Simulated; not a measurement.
# KAg2PS4, r2SCAN: a self-consistent calculation at fixed positions

Program: an electronic-structure code (development build), plane waves with its own PAW datasets. The cell is a slab in vacuum. It was generated, and needn't be a real material.

## Input

Lengths are in Å, energies in eV and positions fractional. Keys for the starting density, mixing and convergence are left out.

```yaml
crystal:
  lattice:
    - [6.350617, 0.0, 0.0]
    - [-2.728821, 5.588443, 0.0]
    - [0.0, 0.0, 21.16838726]
  atoms:
    - { symbol: K, position: [0.534994, 0.448961, 0.40154216] }
    - { symbol: Ag, position: [0.57263, 0.381927, 0.58934885] }
    - { symbol: Ag, position: [0.921934, 0.140918, 0.4564623] }
    - { symbol: P, position: [0.16684, 0.718915, 0.51895579] }
    - { symbol: S, position: [0.376426, 0.963391, 0.59845784] }
    - { symbol: S, position: [0.228358, 0.435274, 0.54081288] }
    - { symbol: S, position: [0.867507, 0.710377, 0.50948296] }
    - { symbol: S, position: [0.408173, 0.930327, 0.44963834] }
kpoints:
  mp_grid: { grid: [3, 3, 1], shift: [0.5, 0.0, 0.0] }
magnetization:
  spin_polarized: false
scf:
  occupations: { method: fermi_dirac }
  lower_state_search: "off"
hamiltonian:
  pseudopotentials: { kind: paw }
  xc: r2scan
efield:
  axis: 3
  dipole_correction: true
  amplitude: -0.041
basis:
  ecutwfc: 500
```

## Result

- Free energy: -21133.4742 eV per cell, -2641.6843 eV per atom (its zero depends on the PAW datasets)
- Energy extrapolated to zero smearing: -21133.4593 eV per cell
- Valence electrons: 76
- k-points at the start of the run: 5
- Spin: not polarised

Electrons near each atom are the smooth valence density's integral over a sphere (radii in Å: K 1.40, Ag 1.40, P 1.39, S 1.32). The spheres may overlap, only waves up to 11 Å⁻¹ are summed, and the values aren't ionic charges.

| Atom | Electrons |
|---|---|
| K 1 | 7.81 |
| Ag 2 | 17.99 |
| Ag 3 | 17.83 |
| P 4 | 5.54 |
| S 5 | 5.31 |
| S 6 | 5.45 |
| S 7 | 5.62 |
| S 8 | 5.36 |

Long-wave Fourier components of the smooth valence density, as its integral over the cell times exp(-iG·r), in electrons:

| h k l | d, Å | Re | Im |
|---|---|---|---|
| 0 0 1 | 21.168 | -68.2 | 3.99 |
| 0 0 2 | 10.584 | 47.8 | -5.62 |
| 0 0 3 | 7.056 | -22.1 | 3.67 |
| 1 0 0 | 5.707 | -9.21 | 6.20 |
| 0 1 0 | 5.588 | -5.44 | -16.9 |
| 1 0 1 | 5.510 | 6.89 | -13.5 |
| 1 0 -1 | 5.510 | 3.74 | 2.36 |
| 0 1 1 | 5.403 | 4.73 | 9.38 |
| 0 1 -1 | 5.403 | 2.67 | 19.9 |
| 1 -1 0 | 5.329 | 6.93 | -6.35 |
| 0 0 4 | 5.292 | -0.64 | 1.36 |
| 1 -1 1 | 5.168 | 4.86 | 1.63 |
| 1 -1 -1 | 5.168 | -16.5 | 5.44 |
| 1 0 2 | 5.023 | 1.66 | 17.5 |

This state isn't known to be the ground state.
